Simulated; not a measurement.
# Ba2Sb2Bi2, PBE: a self-consistent calculation at fixed positions

Program: an electronic-structure code (development build), plane waves with its own PAW datasets. The cell is a known structure type with other elements put in, at an estimated volume. It was generated, and needn't be a real material.

## Input

Lengths are in Å, energies in eV and positions fractional. Keys for the starting density, mixing and convergence are left out.

```yaml
crystal:
  lattice:
    - [5.220452, 0.0, 0.0]
    - [-2.610226, 4.521049, 0.0]
    - [0.0, 0.0, 9.60703]
  atoms:
    - { symbol: Ba, position: [0.0, 0.0, 0.0] }
    - { symbol: Ba, position: [0.0, 0.0, 0.5] }
    - { symbol: Sb, position: [0.6667, 0.3333, 0.25] }
    - { symbol: Sb, position: [0.3334, 0.6667, 0.75] }
    - { symbol: Bi, position: [0.3333, 0.6667, 0.25] }
    - { symbol: Bi, position: [0.6666, 0.3333, 0.75] }
kpoints:
  mp_grid: { grid: [4, 4, 2], shift: [0.0, 0.0, 0.5] }
magnetization:
  spin_polarized: false
scf:
  occupations: { method: fermi_dirac }
  lower_state_search: "off"
hamiltonian:
  pseudopotentials: { kind: paw }
  xc: pbe
basis:
  ecutwfc: 420
```

## Result

- Free energy: -49664.8939 eV per cell, -8277.4823 eV per atom (its zero depends on the PAW datasets)
- Energy extrapolated to zero smearing: -49664.8398 eV per cell
- Valence electrons: 80
- k-points at the start of the run: 7
- Spin: not polarised

Electrons near each atom are the smooth valence density's integral over a sphere (radii in Å: Ba 1.40, Sb 1.40, Bi 1.40). The spheres may overlap, only waves up to 11 Å⁻¹ are summed, and the values aren't ionic charges.

| Atom | Electrons |
|---|---|
| Ba 1 | 7.35 |
| Ba 2 | 7.35 |
| Sb 3 | 13.10 |
| Sb 4 | 13.10 |
| Bi 5 | 12.88 |
| Bi 6 | 12.88 |

Long-wave Fourier components of the smooth valence density, as its integral over the cell times exp(-iG·r), in electrons:

| h k l | d, Å | Re | Im |
|---|---|---|---|
| 0 0 2 | 4.803 | -34.0 | 0.00 |
| 0 1 0 | 4.521 | -11.0 | 0.00 |
| 1 0 0 | 4.521 | -11.0 | 0.00 |
| 1 -1 0 | 4.521 | -11.0 | 0.00 |
| 0 1 1 | 4.091 | -1.16 | 0.00 |
| 0 1 -1 | 4.091 | 1.16 | 0.00 |
| 1 0 1 | 4.091 | 1.16 | -0.01 |
| 1 0 -1 | 4.091 | -1.16 | 0.01 |
| 1 -1 1 | 4.091 | -1.16 | 0.01 |
| 1 -1 -1 | 4.091 | 1.16 | -0.01 |
| 0 1 2 | 3.292 | 26.1 | 0.00 |
| 0 1 -2 | 3.292 | 26.1 | 0.00 |
| 1 0 2 | 3.292 | 26.1 | 0.00 |
| 1 0 -2 | 3.292 | 26.1 | 0.00 |

This state isn't known to be the ground state.
